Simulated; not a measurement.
# K2O2Pt, PBE: a self-consistent calculation at fixed positions

Program: an electronic-structure code (development build), plane waves with its own PAW datasets. The cell is a known structure type with other elements put in, at an estimated volume. It was generated, and needn't be a real material.

## Input

Lengths are in Å, energies in eV and positions fractional. Keys for the starting density, mixing and convergence are left out.

```yaml
crystal:
  lattice:
    - [0.0, 3.484596, 0.0]
    - [5.122434, 0.0, 0.0]
    - [2.561217, 1.742298, -5.355932]
  atoms:
    - { symbol: K, position: [0.32, 0.32, 0.36] }
    - { symbol: K, position: [0.68, 0.68, 0.64] }
    - { symbol: O, position: [0.36, 0.86, 0.28] }
    - { symbol: O, position: [0.64, 0.14, 0.72] }
    - { symbol: Pt, position: [0.0, 0.0, 0.0] }
kpoints:
  mp_grid: { grid: [5, 4, 4], shift: [0.0, 0.0, 0.0] }
magnetization:
  spin_polarized: false
scf:
  occupations: { method: fermi_dirac, width: 0.0671 }
  lower_state_search: "off"
hamiltonian:
  pseudopotentials: { kind: paw }
  xc: pbe
basis:
  ecutwfc: 420
```

## Result

- Free energy: -16732.6657 eV per cell, -3346.5331 eV per atom (its zero depends on the PAW datasets)
- Energy extrapolated to zero smearing: -16732.6656 eV per cell
- Valence electrons: 48
- k-points at the start of the run: 27
- Spin: not polarised

Electrons near each atom are the smooth valence density's integral over a sphere (radii in Å: K 1.40, O 0.95, Pt 1.40). The spheres may overlap, only waves up to 11 Å⁻¹ are summed, and the values aren't ionic charges.

| Atom | Electrons |
|---|---|
| K 1 | 7.92 |
| K 2 | 7.92 |
| O 3 | 5.50 |
| O 4 | 5.50 |
| Pt 5 | 16.63 |

Long-wave Fourier components of the smooth valence density, as its integral over the cell times exp(-iG·r), in electrons:

| h k l | d, Å | Re | Im |
|---|---|---|---|
| 0 0 1 | 5.356 | 3.85 | 0.00 |
| 0 1 0 | 4.621 | 15.5 | 0.00 |
| 0 1 1 | 4.621 | 15.5 | 0.00 |
| 1 0 0 | 3.314 | 1.03 | 0.00 |
| 1 0 1 | 3.314 | 1.03 | 0.00 |
| 0 1 2 | 2.929 | 12.4 | 0.00 |
| 0 1 -1 | 2.929 | 12.4 | 0.00 |
| 1 1 1 | 2.881 | 11.5 | 0.00 |
| 1 -1 0 | 2.881 | 11.5 | 0.00 |
| 0 0 2 | 2.678 | 0.34 | 0.00 |
| 0 2 1 | 2.561 | 25.1 | 0.00 |
| 1 1 0 | 2.537 | 5.21 | 0.00 |
| 1 1 2 | 2.537 | 5.21 | 0.00 |
| 1 -1 1 | 2.537 | 5.21 | 0.00 |

This state isn't known to be the ground state.
